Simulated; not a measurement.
# GaFe3C, r2SCAN: a self-consistent calculation at fixed positions

Program: an electronic-structure code (development build), plane waves with its own PAW datasets. The cell is a known structure type with other elements put in, at an estimated volume. It was generated, and needn't be a real material.

## Input

Lengths are in Å, energies in eV and positions fractional. Keys for the starting density, mixing and convergence are left out.

```yaml
crystal:
  lattice:
    - [3.790351, 0.0, 0.0]
    - [0.0, 3.790351, 0.0]
    - [0.0, 0.0, 3.790351]
  atoms:
    - { symbol: Ga, position: [0.0, 0.0, 0.0] }
    - { symbol: Fe, position: [0.0, 0.5, 0.5] }
    - { symbol: Fe, position: [0.5, 0.0, 0.5] }
    - { symbol: Fe, position: [0.5, 0.5, 0.0] }
    - { symbol: C, position: [0.5, 0.5, 0.5] }
kpoints:
  mp_grid: { grid: [5, 5, 5], shift: [0.0, 0.0, 0.0] }
magnetization:
  spin_polarized: false
scf:
  occupations: { method: fermi_dirac }
  lower_state_search: "off"
hamiltonian:
  pseudopotentials: { kind: paw }
  xc: r2scan
basis:
  ecutwfc: 500
```

## Result

- Free energy: -17498.0498 eV per cell, -3499.6100 eV per atom (its zero depends on the PAW datasets)
- Energy extrapolated to zero smearing: -17497.9552 eV per cell
- Valence electrons: 65
- k-points at the start of the run: 10
- Spin: not polarised

Electrons near each atom are the smooth valence density's integral over a sphere (radii in Å: Ga 1.40, Fe 1.40, C 1.06). The spheres may overlap, only waves up to 11 Å⁻¹ are summed, and the values aren't ionic charges.

| Atom | Electrons |
|---|---|
| Ga 1 | 12.22 |
| Fe 2 | 16.46 |
| Fe 3 | 16.46 |
| Fe 4 | 16.46 |
| C 5 | 4.35 |

Long-wave Fourier components of the smooth valence density, as its integral over the cell times exp(-iG·r), in electrons:

| h k l | d, Å | Re | Im |
|---|---|---|---|
| 0 0 1 | 3.790 | -5.51 | 0.00 |
| 0 1 0 | 3.790 | -5.51 | 0.00 |
| 1 0 0 | 3.790 | -5.51 | 0.00 |
| 0 1 1 | 2.680 | -0.16 | 0.00 |
| 0 1 -1 | 2.680 | -0.16 | 0.00 |
| 1 0 1 | 2.680 | -0.16 | 0.00 |
| 1 0 -1 | 2.680 | -0.16 | 0.00 |
| 1 1 0 | 2.680 | -0.16 | 0.00 |
| 1 -1 0 | 2.680 | -0.16 | 0.00 |
| 1 1 1 | 2.188 | 33.2 | 0.00 |
| 1 1 -1 | 2.188 | 33.2 | 0.00 |
| 1 -1 1 | 2.188 | 33.2 | 0.00 |
| 1 -1 -1 | 2.188 | 33.2 | 0.00 |
| 0 0 2 | 1.895 | 31.5 | 0.00 |

This state isn't known to be the ground state.
